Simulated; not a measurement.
# K2PtS2, r2SCAN: a self-consistent calculation at fixed positions

Program: an electronic-structure code (development build), plane waves with its own PAW datasets. The cell is strained, with displaced atoms. It was generated, and needn't be a real material.

## Input

Lengths are in Å, energies in eV and positions fractional. Keys for the starting density, mixing and convergence are left out.

```yaml
crystal:
  lattice:
    - [0.024568, -0.022181, 3.544899]
    - [4.631269, -3.523384, 1.826383]
    - [4.587776, 3.498339, -1.76226]
  atoms:
    - { symbol: K, position: [0.40171, 0.696558, 0.663005] }
    - { symbol: K, position: [0.477651, 0.282656, 0.290192] }
    - { symbol: Pt, position: [0.014248, 0.977464, 0.010353] }
    - { symbol: S, position: [0.707196, 0.760937, 0.184476] }
    - { symbol: S, position: [0.369639, 0.176984, 0.814134] }
kpoints:
  mp_grid: { grid: [6, 3, 3], shift: [0.0, 0.0, 0.0] }
magnetization:
  spin_polarized: false
scf:
  occupations: { method: fermi_dirac }
  lower_state_search: "off"
hamiltonian:
  pseudopotentials: { kind: paw }
  xc: r2scan
basis:
  ecutwfc: 500
```

## Result

- Free energy: -17437.9039 eV per cell, -3487.5808 eV per atom (its zero depends on the PAW datasets)
- Energy extrapolated to zero smearing: -17437.9039 eV per cell
- Valence electrons: 48
- k-points at the start of the run: 28
- Spin: not polarised

Electrons near each atom are the smooth valence density's integral over a sphere (radii in Å: K 1.40, Pt 1.40, S 1.32). The spheres may overlap, only waves up to 11 Å⁻¹ are summed, and the values aren't ionic charges.

| Atom | Electrons |
|---|---|
| K 1 | 7.87 |
| K 2 | 7.88 |
| Pt 3 | 17.63 |
| S 4 | 5.71 |
| S 5 | 5.78 |

Long-wave Fourier components of the smooth valence density, as the integral over the cell of the density times exp(-iG·r), in electrons:

| h k l | d, Å | Re | Im |
|---|---|---|---|
| 0 1 0 | 5.589 | 13.8 | 2.39 |
| 0 0 1 | 5.560 | 13.6 | -1.82 |
| 0 1 1 | 4.609 | 12.4 | 0.55 |
| 0 1 -1 | 3.499 | 18.1 | 0.58 |
| 1 1 0 | 3.324 | 10.5 | 3.21 |
| 1 0 -1 | 3.293 | 7.44 | 1.68 |
| 1 1 -1 | 3.178 | 0.51 | -1.73 |
| 1 0 0 | 3.146 | -0.81 | -4.18 |
| 0 2 1 | 2.819 | 17.7 | 4.50 |
| 0 1 2 | 2.808 | 20.0 | 3.49 |
| 0 2 0 | 2.794 | -1.99 | 0.25 |
| 0 0 2 | 2.780 | 0.57 | -3.20 |
| 1 2 0 | 2.635 | 14.9 | 4.89 |
| 1 1 1 | 2.611 | 11.6 | 2.98 |

This state isn't known to be the ground state.
